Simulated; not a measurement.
# O3TiLa, r2SCAN0: a self-consistent calculation at fixed positions

Program: an electronic-structure code (development build), plane waves with its own PAW datasets. The cell is strained, with displaced atoms. It was generated, and needn't be a real material.

## Input

Lengths are in Å, energies in eV and positions fractional. Keys for the starting density, mixing and convergence are left out.

```yaml
crystal:
  lattice:
    - [3.872466, 0.000155, 0.000198]
    - [0.000155, 3.872027, -1.1e-05]
    - [0.000198, -1.1e-05, 3.872359]
  atoms:
    - { symbol: O, position: [0.513645, 0.453841, 0.058373] }
    - { symbol: O, position: [0.00302, 0.54605, 0.510499] }
    - { symbol: O, position: [0.478784, 0.018827, 0.534893] }
    - { symbol: Ti, position: [0.458568, 0.483135, 0.5295], spin: 1.0 }
    - { symbol: La, position: [0.007156, 0.027032, 0.012982] }
kpoints:
  mp_grid: { grid: [5, 5, 5], shift: [0, 0, 0] }
magnetization:
  spin_polarized: true
scf:
  occupations: { method: fermi_dirac }
hamiltonian:
  pseudopotentials: { kind: paw }
  xc: r2scan0
basis:
  ecutwfc: 500
```

## Result

- Free energy: -10480.8791 eV per cell, -2096.1758 eV per atom (its zero depends on the PAW datasets)
- Energy extrapolated to zero smearing: -10480.8776 eV per cell
- Valence electrons: 41
- k-points at the start of the run: 63
- Spin: collinear
- Total spin moment of the cell: about 1.0 μB

Electrons near each atom are the smooth valence density's integral over a sphere (radii in Å: O 0.95, Ti 1.40, La 1.40). The spheres may overlap, only waves up to 11 Å⁻¹ are summed, and the values aren't ionic charges. The spin moments are the program's own, from other spheres that don't overlap.

| Atom | Electrons | Spin moment, μB |
|---|---|---|
| O 1 | 5.87 | 0.03 |
| O 2 | 5.87 | 0.00 |
| O 3 | 5.88 | 0.00 |
| Ti 4 | 12.73 | 0.55 |
| La 5 | 8.08 | 0.04 |

Long-wave Fourier components of the smooth valence density, as its integral over the cell times exp(-iG·r), in electrons:

| h k l | d, Å | Re | Im |
|---|---|---|---|
| 1 0 0 | 3.873 | -7.83 | -2.84 |
| 0 0 1 | 3.872 | -8.16 | 0.73 |
| 0 1 0 | 3.872 | -7.77 | -2.51 |
| 1 0 1 | 2.738 | 6.23 | 1.99 |
| 1 1 0 | 2.738 | 5.31 | 3.84 |
| 1 0 -1 | 2.738 | 5.02 | 3.15 |
| 0 1 -1 | 2.738 | 6.31 | -2.40 |
| 0 1 1 | 2.738 | 5.69 | -1.13 |
| 1 -1 0 | 2.738 | 5.82 | -2.36 |
| 1 1 1 | 2.236 | 6.86 | -4.24 |
| 1 -1 1 | 2.236 | 6.14 | -1.32 |
| 1 1 -1 | 2.236 | 7.29 | -1.27 |
| 1 -1 -1 | 2.236 | 6.85 | 1.29 |
| 2 0 0 | 1.936 | 14.0 | 2.36 |

This state isn't known to be the ground state. A hybrid can settle in a wrong state on a partly filled d or f shell, so these values are doubtful.
